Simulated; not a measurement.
# Be3AlB4, a composed functional: a self-consistent calculation at fixed positions

Program: an electronic-structure code (development build), plane waves with its own PAW datasets. The cell is a known structure type with other elements put in, then strained and with its atoms displaced. It was generated, and needn't be a real material.

## Input

Lengths are in Å, energies in eV and positions fractional. Keys for the starting density, mixing and convergence are left out.

```yaml
crystal:
  lattice:
    - [2.828621, -0.101991, -0.015215]
    - [-0.102757, 2.845984, -0.072578]
    - [-0.041461, -0.196299, 7.547985]
  atoms:
    - { symbol: Be, position: [0.498542, 0.991845, 0.00566] }
    - { symbol: Be, position: [0.006082, 0.020902, 0.322808] }
    - { symbol: Be, position: [0.99962, 0.021659, 0.696423] }
    - { symbol: Al, position: [0.523322, 0.565434, 0.490887] }
    - { symbol: B, position: [0.034378, 0.469148, 0.117695] }
    - { symbol: B, position: [0.007142, 0.469574, 0.897441] }
    - { symbol: B, position: [0.481641, 0.477582, 0.216166] }
    - { symbol: B, position: [0.52192, 0.496767, 0.774942] }
kpoints:
  mp_grid: { grid: [6, 6, 3], shift: [0.5, 0.0, 0.5] }
magnetization:
  spin_polarized: false
scf:
  occupations: { method: fermi_dirac }
  lower_state_search: "off"
hamiltonian:
  pseudopotentials: { kind: paw }
  xc: { exchange: rpw86, correlation: pbe }
basis:
  ecutwfc: 420
```

## Result

- Free energy: -1463.5584 eV per cell, -182.9448 eV per atom (its zero depends on the PAW datasets)
- Energy extrapolated to zero smearing: -1463.5347 eV per cell
- Valence electrons: 21
- k-points at the start of the run: 54
- Spin: not polarised

Electrons near each atom are the smooth valence density's integral over a sphere (radii in Å: Be 1.31, Al 1.40, B 1.15). The spheres may overlap, only waves up to 11 Å⁻¹ are summed, and the values aren't ionic charges.

| Atom | Electrons |
|---|---|
| Be 1 | 2.47 |
| Be 2 | 2.52 |
| Be 3 | 2.54 |
| Al 4 | 2.80 |
| B 5 | 3.83 |
| B 6 | 3.62 |
| B 7 | 3.67 |
| B 8 | 3.41 |

Long-wave Fourier components of the smooth valence density, as its integral over the cell times exp(-iG·r), in electrons:

| h k l | d, Å | Re | Im |
|---|---|---|---|
| 0 0 1 | 7.540 | 3.11 | -0.29 |
| 0 0 2 | 3.770 | -2.21 | -0.04 |
| 0 1 0 | 2.837 | -4.34 | -0.73 |
| 1 0 0 | 2.823 | 0.14 | -0.32 |
| 0 1 -1 | 2.703 | -1.87 | -0.63 |
| 1 0 -1 | 2.656 | 1.53 | -0.32 |
| 1 0 1 | 2.632 | 0.46 | -0.33 |
| 0 1 1 | 2.611 | -2.10 | -0.34 |
| 0 0 3 | 2.513 | -1.45 | -0.17 |
| 0 1 -2 | 2.326 | 1.29 | 0.01 |
| 1 0 -2 | 2.275 | 1.73 | -0.17 |
| 1 0 2 | 2.245 | 1.17 | 0.11 |
| 0 1 2 | 2.212 | 1.08 | 0.32 |
| 1 -1 0 | 2.078 | 0.15 | 0.38 |

This state isn't known to be the ground state.
